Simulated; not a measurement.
# PdO, PBE: a self-consistent calculation at fixed positions

Program: an electronic-structure code (development build), plane waves with its own PAW datasets. The cell matches entry 1011329 of the Crystallography Open Database, at 1.002 times its volume per atom.

## Input

Lengths are in Å, energies in eV and positions fractional. Keys for the starting density, mixing and convergence are left out.

```yaml
crystal:
  lattice:
    - [3.002536, 0.0, 0.0]
    - [0.0, 3.002536, 0.0]
    - [0.0, 0.0, 5.204396]
  atoms:
    - { symbol: Pd, position: [0.0, 0.0, 0.0] }
    - { symbol: O, position: [0.5, 0.5, 0.5] }
kpoints:
  mp_grid: { grid: [6, 6, 4], shift: [0.5, 0.5, 0.5] }
magnetization:
  spin_polarized: false
scf:
  occupations: { method: fermi_dirac }
  lower_state_search: "off"
hamiltonian:
  pseudopotentials: { kind: paw }
  xc: pbe
basis:
  ecutwfc: 420
```

## Result

- Free energy: -7533.3903 eV per cell, -3766.6952 eV per atom (its zero depends on the PAW datasets)
- Energy extrapolated to zero smearing: -7533.2738 eV per cell
- Valence electrons: 24
- k-points at the start of the run: 12
- Spin: not polarised

Electrons near each atom are the smooth valence density's integral over a sphere (radii in Å: Pd 1.40, O 0.95). The spheres may overlap, only waves up to 11 Å⁻¹ are summed, and the values aren't ionic charges.

| Atom | Electrons |
|---|---|
| Pd 1 | 16.70 |
| O 2 | 5.10 |

Long-wave Fourier components of the smooth valence density, as the integral over the cell of the density times exp(-iG·r), in electrons:

| h k l | d, Å | Re | Im |
|---|---|---|---|
| 0 0 1 | 5.204 | 9.79 | 0.00 |
| 0 1 0 | 3.002 | 7.27 | 0.00 |
| 1 0 0 | 3.002 | 7.27 | 0.00 |
| 0 0 2 | 2.602 | 14.1 | 0.00 |
| 0 1 1 | 2.601 | 14.1 | 0.00 |
| 0 1 -1 | 2.601 | 14.1 | 0.00 |
| 1 0 1 | 2.601 | 14.1 | 0.00 |
| 1 0 -1 | 2.601 | 14.1 | 0.00 |
| 1 1 0 | 2.123 | 11.2 | 0.00 |
| 1 -1 0 | 2.123 | 11.2 | 0.00 |
| 0 1 2 | 1.966 | 4.63 | 0.00 |
| 0 1 -2 | 1.966 | 4.63 | 0.00 |
| 1 0 2 | 1.966 | 4.63 | 0.00 |
| 1 0 -2 | 1.966 | 4.63 | 0.00 |

This state isn't known to be the ground state.
